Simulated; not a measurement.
# YS2Rb, PBE: a self-consistent calculation at fixed positions

Program: an electronic-structure code (development build), plane waves with its own PAW datasets. The cell is a known structure type with other elements put in, then strained and with its atoms displaced. It was generated, and needn't be a real material. It carries a charge of +1 e.

## Input

Lengths are in Å, energies in eV and positions fractional. Keys for the starting density, mixing and convergence are left out.

```yaml
crystal:
  lattice:
    - [4.248196, 0.007629, -0.005466]
    - [-2.11749, 3.675545, 0.008285]
    - [-2.13162, 1.234044, 7.460226]
  atoms:
    - { symbol: "Y", position: [0.498427, 0.490336, 0.508036], spin: 0.25 }
    - { symbol: S, position: [0.263154, 0.756272, 0.712697], spin: 0.25 }
    - { symbol: S, position: [0.757796, 0.233024, 0.293724], spin: 0.25 }
    - { symbol: Rb, position: [0.998259, 0.009927, 0.996264], spin: 0.25 }
kpoints:
  mp_grid: { grid: [5, 5, 3], shift: [0.5, 0.5, 0.5] }
magnetization:
  spin_polarized: true
scf:
  occupations: { method: fermi_dirac, width: 0.0633 }
hamiltonian:
  pseudopotentials: { kind: paw }
  xc: pbe
basis:
  ecutwfc: 420
total_charge: 1.0
```

## Result

- Free energy: -8931.9094 eV per cell, -2232.9774 eV per atom (its zero depends on the PAW datasets)
- Energy extrapolated to zero smearing: -8931.8799 eV per cell
- Valence electrons: 31
- k-points at the start of the run: 38
- Spin: collinear
- Total spin moment of the cell: about 0.5 μB

Electrons near each atom are the smooth valence density's integral over a sphere (radii in Å: Y 1.40, S 1.32, Rb 1.40). The spheres may overlap, only waves up to 11 Å⁻¹ are summed, and the values aren't ionic charges. The spin moments are the program's own, from other spheres that don't overlap.

| Atom | Electrons | Spin moment, μB |
|---|---|---|
| Y 1 | 8.57 | 0.00 |
| S 2 | 5.15 | 0.18 |
| S 3 | 5.10 | 0.23 |
| Rb 4 | 7.45 | 0.01 |

Long-wave Fourier components of the smooth valence density, as the integral over the cell of the density times exp(-iG·r), in electrons:

| h k l | d, Å | Re | Im |
|---|---|---|---|
| 0 0 1 | 7.456 | -4.30 | 0.70 |
| 0 0 2 | 3.728 | 5.42 | -0.16 |
| 1 0 0 | 3.635 | -1.14 | -0.03 |
| 0 1 0 | 3.629 | -0.50 | -0.66 |
| 1 -1 -1 | 3.627 | 0.37 | 0.16 |
| 1 0 -1 | 3.501 | 4.65 | 0.60 |
| 0 1 1 | 3.498 | 4.52 | -0.22 |
| 1 -1 0 | 3.486 | 4.43 | 0.72 |
| 1 0 1 | 3.076 | 14.9 | -0.53 |
| 1 -1 -2 | 3.075 | 14.5 | 0.08 |
| 0 1 -1 | 3.069 | 14.7 | 0.50 |
| 0 1 2 | 2.846 | 1.05 | 0.11 |
| 1 0 -2 | 2.845 | 1.45 | -0.75 |
| 1 -1 1 | 2.834 | 0.47 | 0.67 |

This state isn't known to be the ground state.
